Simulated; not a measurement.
# Ga4Na4P8K8, a composed functional: a self-consistent calculation at fixed positions

Program: an electronic-structure code (development build), plane waves with its own PAW datasets. The cell is strained, with displaced atoms. It was generated, and needn't be a real material.

## Input

Lengths are in Å, energies in eV and positions fractional. Keys for the starting density, mixing and convergence are left out.

```yaml
crystal:
  lattice:
    - [-3.367129, -7.467158, 9.812516]
    - [6.75889, 0.00106, 0.009282]
    - [3.385098, 7.440163, 3.256657]
  atoms:
    - { symbol: Ga, position: [0.37843, 0.497592, 0.364412] }
    - { symbol: Ga, position: [0.876241, 0.49598, 0.889325] }
    - { symbol: Ga, position: [0.118714, 0.481508, 0.138166] }
    - { symbol: Ga, position: [0.618288, 0.509399, 0.615147] }
    - { symbol: Na, position: [0.124185, 0.98594, 0.127278] }
    - { symbol: Na, position: [0.633249, 0.018757, 0.619558] }
    - { symbol: Na, position: [0.378095, 0.986633, 0.378413] }
    - { symbol: Na, position: [0.872535, 0.010164, 0.865438] }
    - { symbol: P, position: [0.207884, 0.60648, 0.40305] }
    - { symbol: P, position: [0.705433, 0.587144, 0.897577] }
    - { symbol: P, position: [0.299562, 0.414079, 0.12491] }
    - { symbol: P, position: [0.789405, 0.40354, 0.620369] }
    - { symbol: P, position: [0.041541, 0.783748, 0.867587] }
    - { symbol: P, position: [0.559092, 0.80083, 0.356351] }
    - { symbol: P, position: [0.456328, 0.211398, 0.638637] }
    - { symbol: P, position: [0.974586, 0.2174, 0.147154] }
    - { symbol: K, position: [0.083526, 0.396843, 0.736261] }
    - { symbol: K, position: [0.583044, 0.413763, 0.238747] }
    - { symbol: K, position: [0.409296, 0.576592, 0.758065] }
    - { symbol: K, position: [0.906134, 0.579374, 0.264693] }
    - { symbol: K, position: [0.154909, 0.073194, 0.5077] }
    - { symbol: K, position: [0.671304, 0.079759, 0.007318] }
    - { symbol: K, position: [0.338983, 0.912476, 0.996284] }
    - { symbol: K, position: [0.840485, 0.953487, 0.490607] }
kpoints:
  mp_grid: { grid: [2, 3, 3], shift: [0.5, 0.5, 0.0] }
magnetization:
  spin_polarized: false
scf:
  occupations: { method: fermi_dirac, width: 0.0137 }
  lower_state_search: "off"
hamiltonian:
  pseudopotentials: { kind: paw }
  xc:
    exchange: { pbe: { weight: 1.0, kappa: 0.766, mu: 0.1697 } }
    correlation: lda
basis:
  ecutwfc: 420
```

## Result

- Free energy: -39612.5899 eV per cell, -1650.5246 eV per atom (its zero depends on the PAW datasets)
- Energy extrapolated to zero smearing: -39612.5899 eV per cell
- Valence electrons: 200
- k-points at the start of the run: 9
- Spin: not polarised

Electrons near each atom are the smooth valence density's integral over a sphere (radii in Å: Ga 1.40, Na 1.40, P 1.39, K 1.40). The spheres may overlap, only waves up to 11 Å⁻¹ are summed, and the values aren't ionic charges.

| Atom | Electrons |
|---|---|
| Ga 1 | 12.08 |
| Ga 2 | 12.05 |
| Ga 3 | 12.16 |
| Ga 4 | 12.07 |
| Na 5 | 8.32 |
| Na 6 | 8.32 |
| Na 7 | 8.31 |
| Na 8 | 8.31 |
| P 9 | 4.40 |
| P 10 | 4.45 |
| P 11 | 4.56 |
| P 12 | 4.48 |
| P 13 | 4.44 |
| P 14 | 4.44 |
| P 15 | 4.44 |
| P 16 | 4.61 |
| K 17 | 7.83 |
| K 18 | 7.84 |
| K 19 | 7.83 |
| K 20 | 7.83 |
| K 21 | 7.85 |
| K 22 | 7.85 |
| K 23 | 7.85 |
| K 24 | 7.84 |

Long-wave Fourier components of the smooth valence density, as its integral over the cell times exp(-iG·r), in electrons:

| h k l | d, Å | Re | Im |
|---|---|---|---|
| 1 0 0 | 11.986 | 0.61 | 1.21 |
| 0 0 1 | 7.890 | -1.32 | -2.96 |
| 1 0 -1 | 7.446 | 59.8 | 0.19 |
| 1 -1 -1 | 6.155 | -22.8 | -1.74 |
| 0 1 0 | 6.154 | -22.8 | -3.19 |
| 2 0 0 | 5.993 | 2.07 | -0.22 |
| 1 0 1 | 5.975 | -0.30 | 0.84 |
| 0 1 1 | 5.890 | -0.26 | 2.92 |
| 1 -1 0 | 5.876 | -0.23 | 3.39 |
| 2 0 -1 | 5.429 | 0.40 | 3.86 |
| 1 1 0 | 5.145 | 3.79 | -1.57 |
| 2 -1 -1 | 5.138 | 1.25 | -1.56 |
| 1 1 1 | 4.704 | -1.97 | 0.36 |
| 2 -1 0 | 4.691 | 1.13 | 0.09 |

This state isn't known to be the ground state.
